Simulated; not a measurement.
# Ga2Se4Tl2, a composed functional: a self-consistent calculation at fixed positions

Program: an electronic-structure code (development build), plane waves with its own PAW datasets. The cell is a known structure type with other elements put in, at an estimated volume, with no exact symmetry. It was generated, and needn't be a real material.

## Input

Lengths are in Å, energies in eV and positions fractional. Keys for the starting density, mixing and convergence are left out.

```yaml
crystal:
  lattice:
    - [0.10392118, -0.03958854, 6.71226152]
    - [4.26050306, -4.13517061, 3.44423214]
    - [4.02666152, 4.00525023, -3.31663648]
  atoms:
    - { symbol: Ga, position: [0.762552, 0.494124, 0.507892] }
    - { symbol: Ga, position: [0.25624, 0.498831, 0.501479] }
    - { symbol: Se, position: [0.680623, 0.49561, 0.845233] }
    - { symbol: Se, position: [0.172378, 0.155193, 0.502586] }
    - { symbol: Se, position: [0.319119, 0.507314, 0.157711] }
    - { symbol: Se, position: [0.828951, 0.835845, 0.499958] }
    - { symbol: Tl, position: [0.238654, 0.009553, 0.992631] }
    - { symbol: Tl, position: [0.75856, 0.995787, 0.998159] }
kpoints:
  mp_grid: { grid: [4, 3, 3], shift: [0.0, 0.0, 0.5] }
magnetization:
  spin_polarized: false
scf:
  occupations: { method: fermi_dirac, width: 0.0647 }
  lower_state_search: "off"
hamiltonian:
  pseudopotentials: { kind: paw }
  xc: { exchange: { rpbe: 0.47, b88: 0.53 }, correlation: pbe }
basis:
  ecutwfc: 420
```

## Result

- Free energy: -52444.7962 eV per cell, -6555.5995 eV per atom (its zero depends on the PAW datasets)
- Energy extrapolated to zero smearing: -52444.7961 eV per cell
- Valence electrons: 116
- k-points at the start of the run: 19
- Spin: not polarised

Electrons near each atom are the smooth valence density's integral over a sphere (radii in Å: Ga 1.40, Se 1.40, Tl 1.40). The spheres may overlap, only waves up to 11 Å⁻¹ are summed, and the values aren't ionic charges.

| Atom | Electrons |
|---|---|
| Ga 1 | 11.83 |
| Ga 2 | 11.81 |
| Se 3 | 14.94 |
| Se 4 | 14.92 |
| Se 5 | 14.92 |
| Se 6 | 14.93 |
| Tl 7 | 11.14 |
| Tl 8 | 11.13 |

Long-wave Fourier components of the smooth valence density, as its integral over the cell times exp(-iG·r), in electrons:

| h k l | d, Å | Re | Im |
|---|---|---|---|
| 0 1 0 | 5.883 | -14.8 | -0.17 |
| 0 0 1 | 5.701 | -14.3 | 1.35 |
| 1 1 0 | 5.293 | -0.68 | -0.43 |
| 1 1 -1 | 5.195 | -0.47 | 0.43 |
| 1 0 0 | 5.138 | 3.12 | -0.08 |
| 1 0 -1 | 5.137 | 2.04 | 0.07 |
| 0 1 1 | 4.141 | 11.7 | 0.04 |
| 0 1 -1 | 4.049 | 9.54 | -0.26 |
| 2 1 -1 | 3.355 | 12.4 | 2.39 |
| 1 2 0 | 3.309 | -34.9 | -0.99 |
| 1 2 -1 | 3.262 | 33.3 | 1.33 |
| 1 1 1 | 3.229 | 35.0 | -0.23 |
| 1 -1 -1 | 3.219 | -33.7 | 0.29 |
| 1 -1 0 | 3.197 | 32.3 | -0.56 |

This state isn't known to be the ground state.
